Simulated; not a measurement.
# Si2S2Hf2, r2SCAN: a self-consistent calculation at fixed positions

Program: an electronic-structure code (development build), plane waves with its own PAW datasets. The cell is strained, with displaced atoms. It was generated, and needn't be a real material.

## Input

Lengths are in Å, energies in eV and positions fractional. Keys for the starting density, mixing and convergence are left out.

```yaml
crystal:
  lattice:
    - [3.457097, -0.028642, -0.004659]
    - [-0.028642, 3.489719, 0.003412]
    - [-0.010589, 0.007754, 7.952741]
  atoms:
    - { symbol: Si, position: [0.086218, 0.055401, 0.00581] }
    - { symbol: Si, position: [0.45523, 0.489502, 0.978594] }
    - { symbol: S, position: [0.088064, 0.450497, 0.614626] }
    - { symbol: S, position: [0.485486, 0.002717, 0.427876] }
    - { symbol: Hf, position: [0.978436, 0.467902, 0.272249] }
    - { symbol: Hf, position: [0.56934, 0.013259, 0.71741] }
kpoints:
  mp_grid: { grid: [5, 5, 3], shift: [0.5, 0.0, 0.0] }
magnetization:
  spin_polarized: false
scf:
  occupations: { method: gaussian, width: 0.1959 }
  lower_state_search: "off"
hamiltonian:
  pseudopotentials: { kind: paw }
  xc: r2scan
basis:
  ecutwfc: 500
```

## Result

- Free energy: -34559.8962 eV per cell, -5759.9827 eV per atom (its zero depends on the PAW datasets)
- Energy extrapolated to zero smearing: -34559.8863 eV per cell
- Valence electrons: 72
- k-points at the start of the run: 38
- Spin: not polarised

Electrons near each atom are the smooth valence density's integral over a sphere (radii in Å: Si 1.40, S 1.32, Hf 1.40). The spheres may overlap, only waves up to 11 Å⁻¹ are summed, and the values aren't ionic charges.

| Atom | Electrons |
|---|---|
| Si 1 | 3.99 |
| Si 2 | 3.97 |
| S 3 | 5.72 |
| S 4 | 5.69 |
| Hf 5 | 23.95 |
| Hf 6 | 24.35 |

Long-wave Fourier components of the smooth valence density, as the integral over the cell of the density times exp(-iG·r), in electrons:

| h k l | d, Å | Re | Im |
|---|---|---|---|
| 0 0 1 | 7.953 | -10.4 | 1.26 |
| 0 0 2 | 3.976 | -31.4 | -2.89 |
| 0 1 0 | 3.489 | 0.45 | -7.20 |
| 1 0 0 | 3.457 | 0.89 | 7.29 |
| 0 1 1 | 3.198 | -3.35 | 32.8 |
| 0 1 -1 | 3.193 | -0.28 | -30.9 |
| 1 0 -1 | 3.173 | 5.60 | 29.4 |
| 1 0 1 | 3.167 | -2.66 | -32.5 |
| 0 0 3 | 2.651 | 17.6 | 1.34 |
| 0 1 2 | 2.625 | 1.07 | -3.35 |
| 0 1 -2 | 2.620 | 1.67 | 11.0 |
| 1 0 -2 | 2.612 | -4.08 | -15.4 |
| 1 0 2 | 2.605 | -1.79 | -2.51 |
| 1 -1 0 | 2.476 | -31.0 | 7.38 |

This state isn't known to be the ground state.
